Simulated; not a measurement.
# SrSb2O6, r2SCAN: a self-consistent calculation at fixed positions

Program: an electronic-structure code (development build), plane waves with its own PAW datasets. The cell is strained, with displaced atoms. It was generated, and needn't be a real material.

## Input

Lengths are in Å, energies in eV and positions fractional. Keys for the starting density, mixing and convergence are left out.

```yaml
crystal:
  lattice:
    - [2.615048, 4.521375, -0.158057]
    - [-2.448223, 4.425058, -0.133931]
    - [-0.024554, -0.171569, 5.413036]
  atoms:
    - { symbol: Sr, position: [0.988019, 0.989564, 0.014301] }
    - { symbol: Sb, position: [0.366787, 0.338606, 0.518022] }
    - { symbol: Sb, position: [0.673499, 0.666576, 0.504615] }
    - { symbol: O, position: [0.375521, 0.613516, 0.307703] }
    - { symbol: O, position: [0.015903, 0.394333, 0.323443] }
    - { symbol: O, position: [0.603904, 0.004812, 0.303293] }
    - { symbol: O, position: [0.01169, 0.595802, 0.680447] }
    - { symbol: O, position: [0.626447, 0.366743, 0.703675] }
    - { symbol: O, position: [0.406596, 0.003393, 0.713868] }
kpoints:
  mp_grid: { grid: [4, 4, 4], shift: [0.0, 0.5, 0.5] }
magnetization:
  spin_polarized: false
scf:
  occupations: { method: fermi_dirac }
  lower_state_search: "off"
hamiltonian:
  pseudopotentials: { kind: paw }
  xc: r2scan
basis:
  ecutwfc: 500
```

## Result

- Free energy: -19964.6342 eV per cell, -2218.2927 eV per atom (its zero depends on the PAW datasets)
- Energy extrapolated to zero smearing: -19964.6342 eV per cell
- Valence electrons: 76
- k-points at the start of the run: 32
- Spin: not polarised

Electrons near each atom are the smooth valence density's integral over a sphere (radii in Å: Sr 1.40, Sb 1.40, O 0.95). The spheres may overlap, only waves up to 11 Å⁻¹ are summed, and the values aren't ionic charges.

| Atom | Electrons |
|---|---|
| Sr 1 | 7.98 |
| Sb 2 | 15.28 |
| Sb 3 | 14.57 |
| O 4 | 5.91 |
| O 5 | 5.91 |
| O 6 | 5.91 |
| O 7 | 6.01 |
| O 8 | 6.03 |
| O 9 | 5.86 |

Long-wave Fourier components of the smooth valence density, as its integral over the cell times exp(-iG·r), in electrons:

| h k l | d, Å | Re | Im |
|---|---|---|---|
| 0 0 1 | 5.404 | -28.2 | 1.36 |
| 1 0 0 | 4.474 | -11.5 | 1.48 |
| 1 1 0 | 4.464 | -9.31 | 3.82 |
| 0 1 0 | 4.334 | -10.3 | -0.43 |
| 1 1 -1 | 3.555 | 16.2 | -0.04 |
| 1 0 -1 | 3.514 | 17.2 | 0.85 |
| 0 1 -1 | 3.422 | 16.2 | 1.21 |
| 1 0 1 | 3.383 | 15.4 | -2.38 |
| 0 1 1 | 3.341 | 19.6 | -0.61 |
| 1 1 1 | 3.338 | 14.9 | -2.01 |
| 0 0 2 | 2.702 | 0.76 | -1.62 |
| 2 1 0 | 2.608 | 8.59 | -2.79 |
| 1 -1 0 | 2.530 | 5.81 | -0.85 |
| 1 2 0 | 2.525 | 8.67 | -1.85 |

This state isn't known to be the ground state.
